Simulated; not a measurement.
# SbCl6Rb2, r2SCAN: a self-consistent calculation at fixed positions

Program: an electronic-structure code (development build), plane waves with its own PAW datasets. The cell is strained, with displaced atoms. It was generated, and needn't be a real material.

## Input

Lengths are in Å, energies in eV and positions fractional. Keys for the starting density, mixing and convergence are left out.

```yaml
crystal:
  lattice:
    - [0.093059, 5.149454, 4.897965]
    - [5.446369, 0.05314, 4.937884]
    - [5.44574, 5.188743, 0.05377]
  atoms:
    - { symbol: Sb, position: [0.990906, 0.998331, 0.987138] }
    - { symbol: Cl, position: [0.73468, 0.201949, 0.285044] }
    - { symbol: Cl, position: [0.227588, 0.775401, 0.274893] }
    - { symbol: Cl, position: [0.236968, 0.696867, 0.793827] }
    - { symbol: Cl, position: [0.766768, 0.263495, 0.737944] }
    - { symbol: Cl, position: [0.239716, 0.245233, 0.757041] }
    - { symbol: Cl, position: [0.737231, 0.784263, 0.197332] }
    - { symbol: Rb, position: [0.284515, 0.260549, 0.208921] }
    - { symbol: Rb, position: [0.710847, 0.779329, 0.729694] }
kpoints:
  mp_grid: { grid: [3, 3, 3], shift: [0.5, 0.5, 0.5] }
magnetization:
  spin_polarized: false
scf:
  occupations: { method: fermi_dirac, width: 0.13 }
  lower_state_search: "off"
hamiltonian:
  pseudopotentials: { kind: paw }
  xc: r2scan
basis:
  ecutwfc: 500
```

## Result

- Free energy: -19569.5373 eV per cell, -2174.3930 eV per atom (its zero depends on the PAW datasets)
- Energy extrapolated to zero smearing: -19569.4686 eV per cell
- Valence electrons: 75
- k-points at the start of the run: 14
- Spin: not polarised

Electrons near each atom are the smooth valence density's integral over a sphere (radii in Å: Sb 1.40, Cl 1.28, Rb 1.40). The spheres may overlap, only waves up to 11 Å⁻¹ are summed, and the values aren't ionic charges.

| Atom | Electrons |
|---|---|
| Sb 1 | 12.97 |
| Cl 2 | 6.19 |
| Cl 3 | 6.16 |
| Cl 4 | 6.18 |
| Cl 5 | 6.22 |
| Cl 6 | 6.22 |
| Cl 7 | 6.28 |
| Rb 8 | 7.45 |
| Rb 9 | 7.45 |

Long-wave Fourier components of the smooth valence density, as the integral over the cell of the density times exp(-iG·r), in electrons:

| h k l | d, Å | Re | Im |
|---|---|---|---|
| 1 1 1 | 6.000 | 12.9 | 1.82 |
| 0 1 0 | 5.923 | 15.0 | -0.19 |
| 0 0 1 | 5.917 | 14.5 | 1.37 |
| 1 0 0 | 5.862 | 10.5 | 0.59 |
| 0 1 1 | 5.398 | 9.78 | -1.88 |
| 1 0 1 | 5.142 | 9.64 | -0.23 |
| 1 1 0 | 4.890 | 9.19 | 5.62 |
| 1 1 2 | 3.756 | 10.5 | 9.99 |
| 1 -1 0 | 3.691 | 11.1 | 4.10 |
| 1 2 1 | 3.658 | 11.9 | -5.56 |
| 1 0 -1 | 3.592 | 11.1 | -3.78 |
| 2 1 1 | 3.548 | 10.4 | 4.44 |
| 0 1 -1 | 3.539 | 10.1 | 3.38 |
| 1 2 2 | 3.243 | 6.56 | 2.36 |

This state isn't known to be the ground state.
